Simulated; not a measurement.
# Mn2Fe4O8, a composed functional: a self-consistent calculation at fixed positions

Program: an electronic-structure code (development build), plane waves with its own PAW datasets. The cell is disordered. It was generated, and needn't be a real material.

## Input

Lengths are in Å, energies in eV and positions fractional. Keys for the starting density, mixing and convergence are left out.

```yaml
crystal:
  lattice:
    - [5.686324, 1.4058, -1.026026]
    - [0.091, 4.81746, -0.620544]
    - [0.000786, -0.336674, 5.839644]
  atoms:
    - { symbol: Mn, position: [0.751623, 0.341931, 0.384308] }
    - { symbol: Mn, position: [0.632928, 0.971078, 0.618918] }
    - { symbol: Fe, position: [0.3925, 0.757844, 0.212115] }
    - { symbol: Fe, position: [0.123292, 0.52726, 0.640162] }
    - { symbol: Fe, position: [0.837783, 0.631862, 0.962258] }
    - { symbol: Fe, position: [0.16298, 0.997933, 0.56553] }
    - { symbol: O, position: [0.590429, 0.376877, 0.001612] }
    - { symbol: O, position: [0.84351, 0.091254, 0.974137] }
    - { symbol: O, position: [0.126986, 0.527102, 0.259063] }
    - { symbol: O, position: [0.480633, 0.602792, 0.77635] }
    - { symbol: O, position: [0.476895, 0.96191, 0.94159] }
    - { symbol: O, position: [0.128621, 0.903474, 0.91395] }
    - { symbol: O, position: [0.252024, 0.396934, 0.993354] }
    - { symbol: O, position: [0.405399, 0.21718, 0.237528] }
kpoints:
  mp_grid: { grid: [3, 4, 3], shift: [0.0, 0.0, 0.5] }
magnetization:
  spin_polarized: false
scf:
  occupations: { method: fermi_dirac }
  lower_state_search: "off"
hamiltonian:
  pseudopotentials: { kind: paw }
  xc: { exchange: rpw86, correlation: lda }
basis:
  ecutwfc: 420
```

## Result

- Free energy: -30648.4689 eV per cell, -2189.1764 eV per atom (its zero depends on the PAW datasets)
- Energy extrapolated to zero smearing: -30647.9869 eV per cell
- Valence electrons: 142
- k-points at the start of the run: 19
- Spin: not polarised

Electrons near each atom are the smooth valence density's integral over a sphere (radii in Å: Mn 1.40, Fe 1.40, O 0.95). The spheres may overlap, only waves up to 11 Å⁻¹ are summed, and the values aren't ionic charges.

| Atom | Electrons |
|---|---|
| Mn 1 | 14.05 |
| Mn 2 | 14.05 |
| Fe 3 | 15.42 |
| Fe 4 | 15.48 |
| Fe 5 | 15.25 |
| Fe 6 | 15.32 |
| O 7 | 5.51 |
| O 8 | 5.46 |
| O 9 | 5.46 |
| O 10 | 5.47 |
| O 11 | 5.44 |
| O 12 | 5.48 |
| O 13 | 5.46 |
| O 14 | 5.43 |

Long-wave Fourier components of the smooth valence density, as the integral over the cell of the density times exp(-iG·r), in electrons:

| h k l | d, Å | Re | Im |
|---|---|---|---|
| 0 0 1 | 5.690 | 2.43 | 6.74 |
| 1 0 0 | 5.660 | -4.10 | -6.32 |
| 0 1 0 | 4.625 | -5.16 | 11.3 |
| 1 0 -1 | 4.334 | -5.53 | -4.99 |
| 1 1 0 | 4.118 | -0.81 | -3.73 |
| 0 1 -1 | 3.866 | -3.55 | 1.82 |
| 1 1 -1 | 3.773 | 6.15 | 16.2 |
| 1 0 1 | 3.753 | -7.63 | 18.9 |
| 0 1 1 | 3.364 | -17.8 | 18.8 |
| 1 -1 0 | 3.211 | -21.6 | -1.37 |
| 1 1 1 | 3.022 | -15.5 | -10.8 |
| 0 0 2 | 2.845 | 12.7 | -9.60 |
| 2 0 0 | 2.830 | -13.0 | -12.2 |
| 1 -1 1 | 2.817 | 10.0 | 3.11 |

This state isn't known to be the ground state. Spin polarisation was switched off, and a magnetic state may lie much lower.
